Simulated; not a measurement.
# O7Mg2P2, a composed functional: a self-consistent calculation at fixed positions

Program: an electronic-structure code (development build), plane waves with its own PAW datasets. The cell is strained, with displaced atoms. It was generated, and needn't be a real material.

## Input

Lengths are in Å, energies in eV and positions fractional. Keys for the starting density, mixing and convergence are left out.

```yaml
crystal:
  lattice:
    - [3.281049, 4.159124, -0.010376]
    - [3.229809, -4.118961, 0.00221]
    - [1.106211, 0.01344, -4.406817]
  atoms:
    - { symbol: O, position: [0.98892, 0.993677, 0.008358] }
    - { symbol: O, position: [0.39345, 0.084769, 0.292074] }
    - { symbol: O, position: [0.934298, 0.612709, 0.70417] }
    - { symbol: O, position: [0.59878, 0.91834, 0.707463] }
    - { symbol: O, position: [0.076156, 0.386042, 0.304392] }
    - { symbol: Mg, position: [0.31076, 0.702327, 0.506103] }
    - { symbol: Mg, position: [0.690368, 0.30159, 0.509653] }
    - { symbol: P, position: [0.213933, 0.214754, 0.105972] }
    - { symbol: P, position: [0.780381, 0.783483, 0.887759] }
    - { symbol: O, position: [0.417869, 0.408038, 0.777182] }
    - { symbol: O, position: [0.590905, 0.592124, 0.22666] }
kpoints:
  mp_grid: { grid: [4, 4, 4], shift: [0.5, 0.0, 0.5] }
magnetization:
  spin_polarized: false
scf:
  occupations: { method: fermi_dirac }
  lower_state_search: "off"
hamiltonian:
  pseudopotentials: { kind: paw }
  xc: { exchange: r2scan, correlation: pbe }
basis:
  ecutwfc: 500
```

## Result

- Free energy: -9361.6255 eV per cell, -851.0569 eV per atom (its zero depends on the PAW datasets)
- Energy extrapolated to zero smearing: -9361.6255 eV per cell
- Valence electrons: 72
- k-points at the start of the run: 32
- Spin: not polarised

Electrons near each atom are the smooth valence density's integral over a sphere (radii in Å: O 0.95, Mg 1.40, P 1.39). The spheres may overlap, only waves up to 11 Å⁻¹ are summed, and the values aren't ionic charges.

| Atom | Electrons |
|---|---|
| O 1 | 6.06 |
| O 2 | 5.94 |
| O 3 | 5.92 |
| O 4 | 5.94 |
| O 5 | 5.92 |
| Mg 6 | 9.69 |
| Mg 7 | 9.69 |
| P 8 | 8.14 |
| P 9 | 8.22 |
| O 10 | 5.85 |
| O 11 | 5.84 |

Long-wave Fourier components of the smooth valence density, as its integral over the cell times exp(-iG·r), in electrons:

| h k l | d, Å | Re | Im |
|---|---|---|---|
| 1 0 0 | 5.047 | -7.97 | 0.14 |
| 0 1 0 | 4.992 | -6.59 | 0.17 |
| 0 0 1 | 4.405 | -11.3 | 0.61 |
| 1 -1 0 | 4.139 | 0.11 | -0.18 |
| 1 0 1 | 3.700 | 1.63 | -0.09 |
| 0 1 1 | 3.671 | 0.96 | -0.30 |
| 1 1 0 | 3.156 | 1.67 | 0.22 |
| 1 0 -1 | 3.035 | 14.6 | 1.06 |
| 0 1 -1 | 3.028 | 14.9 | 0.68 |
| 1 -1 1 | 3.021 | 21.4 | -1.40 |
| 1 -1 -1 | 3.012 | 20.8 | 1.34 |
| 1 1 1 | 2.927 | -17.9 | 1.38 |
| 2 -1 0 | 2.539 | 7.22 | 0.69 |
| 2 0 0 | 2.523 | 3.61 | 0.15 |

This state isn't known to be the ground state.
